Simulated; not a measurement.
# Eu2Pt4, PBE: a self-consistent calculation at fixed positions

Program: an electronic-structure code (development build), plane waves with its own PAW datasets. The cell is disordered. It was generated, and needn't be a real material.

## Input

Lengths are in Å, energies in eV and positions fractional. Keys for the starting density, mixing and convergence are left out.

```yaml
crystal:
  lattice:
    - [5.170407, -1.615232, -0.245912]
    - [-0.552585, 5.011946, -0.528689]
    - [-0.74793, 0.05734, 5.316842]
  atoms:
    - { symbol: Eu, position: [0.970193, 0.592311, 0.733138] }
    - { symbol: Eu, position: [0.356978, 0.711011, 0.312641] }
    - { symbol: Pt, position: [0.375506, 0.242523, 0.594881] }
    - { symbol: Pt, position: [0.906117, 0.142679, 0.312059] }
    - { symbol: Pt, position: [0.706991, 0.983314, 0.82537] }
    - { symbol: Pt, position: [0.571719, 0.332533, 0.078902] }
kpoints:
  mp_grid: { grid: [4, 4, 4], shift: [0.5, 0.5, 0.5] }
magnetization:
  spin_polarized: false
scf:
  occupations: { method: fermi_dirac }
  lower_state_search: "off"
hamiltonian:
  pseudopotentials: { kind: paw }
  xc: pbe
basis:
  ecutwfc: 420
```

## Result

- Free energy: -67614.7023 eV per cell, -11269.1170 eV per atom (its zero depends on the PAW datasets)
- Energy extrapolated to zero smearing: -67613.8673 eV per cell
- Valence electrons: 106
- k-points at the start of the run: 32
- Spin: not polarised

Electrons near each atom are the smooth valence density's integral over a sphere (radii in Å: Eu 1.40, Pt 1.40). The spheres may overlap, only waves up to 11 Å⁻¹ are summed, and the values aren't ionic charges.

| Atom | Electrons |
|---|---|
| Eu 1 | 14.80 |
| Eu 2 | 14.86 |
| Pt 3 | 17.04 |
| Pt 4 | 17.07 |
| Pt 5 | 17.02 |
| Pt 6 | 17.03 |

Long-wave Fourier components of the smooth valence density, as its integral over the cell times exp(-iG·r), in electrons:

| h k l | d, Å | Re | Im |
|---|---|---|---|
| 0 0 1 | 5.209 | -4.78 | 1.74 |
| 1 0 0 | 4.850 | -10.7 | 10.6 |
| 0 1 0 | 4.597 | 2.97 | -17.1 |
| 1 -1 0 | 4.363 | -7.24 | 4.71 |
| 1 0 -1 | 4.045 | 0.36 | 14.1 |
| 0 1 -1 | 3.768 | 3.38 | -0.12 |
| 1 -1 -1 | 3.433 | -18.9 | -4.67 |
| 1 -1 1 | 3.263 | 10.7 | -4.88 |
| 1 0 1 | 3.200 | -12.3 | 21.2 |
| 0 1 1 | 3.196 | -5.27 | 0.75 |
| 1 1 0 | 2.805 | 6.61 | 18.5 |
| 1 1 -1 | 2.753 | 24.5 | 41.2 |
| 2 -1 0 | 2.647 | -15.5 | 6.50 |
| 0 0 2 | 2.604 | -17.7 | 1.83 |

This state isn't known to be the ground state.
